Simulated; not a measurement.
# SiO, r2SCAN: a self-consistent calculation at fixed positions

Program: an electronic-structure code (development build), plane waves with its own PAW datasets. The system is an isolated atom, molecule or cluster in a periodic box.

## Input

Lengths are in Å, energies in eV and positions fractional. Keys for the starting density, mixing and convergence are left out.

```yaml
crystal:
  lattice:
    - [9.693278, 0.0, 0.0]
    - [0.0, 12.391584, 0.0]
    - [0.0, 0.0, 9.124974]
  atoms:
    - { symbol: Si, position: [0.948687, 0.226608, 0.103064] }
    - { symbol: O, position: [0.929837, 0.390113, 0.031939] }
kpoints:
  mp_grid: { grid: [1, 1, 1], shift: [0.0, 0.0, 0.0] }
magnetization:
  spin_polarized: false
scf:
  occupations: { method: fermi_dirac }
  lower_state_search: "off"
hamiltonian:
  pseudopotentials: { kind: paw }
  xc: r2scan
basis:
  ecutwfc: 500
```

## Result

- Free energy: -1201.5915 eV per cell, -600.7958 eV per atom (its zero depends on the PAW datasets)
- Energy extrapolated to zero smearing: -1201.5915 eV per cell
- Valence electrons: 10
- k-points at the start of the run: 1
- Spin: not polarised

Electrons near each atom are the smooth valence density's integral over a sphere (radii in Å: Si 1.40, O 0.95). The spheres may overlap, only waves up to 11 Å⁻¹ are summed, and the values aren't ionic charges.

| Atom | Electrons |
|---|---|
| Si 1 | 2.52 |
| O 2 | 5.29 |

Long-wave Fourier components of the smooth valence density, as its integral over the cell times exp(-iG·r), in electrons:

| h k l | d, Å | Re | Im |
|---|---|---|---|
| 0 1 0 | 12.392 | -4.40 | -7.24 |
| 1 0 0 | 9.693 | 8.58 | 3.64 |
| 0 0 1 | 9.125 | 8.50 | -3.08 |
| 1 1 0 | 7.635 | -1.27 | -8.05 |
| 1 -1 0 | 7.635 | -6.37 | 4.33 |
| 0 1 1 | 7.348 | -6.67 | -5.34 |
| 0 1 -1 | 7.348 | -1.80 | -6.67 |
| 1 0 1 | 6.644 | 8.34 | 0.54 |
| 1 0 -1 | 6.644 | 6.29 | 5.80 |
| 0 2 0 | 6.196 | -1.31 | 5.06 |
| 1 1 1 | 5.856 | -3.89 | -7.13 |
| 1 1 -1 | 5.856 | 0.88 | -6.72 |
| 1 -1 1 | 5.856 | -4.09 | 4.74 |
| 1 -1 -1 | 5.856 | -7.63 | 2.01 |

This state isn't known to be the ground state.
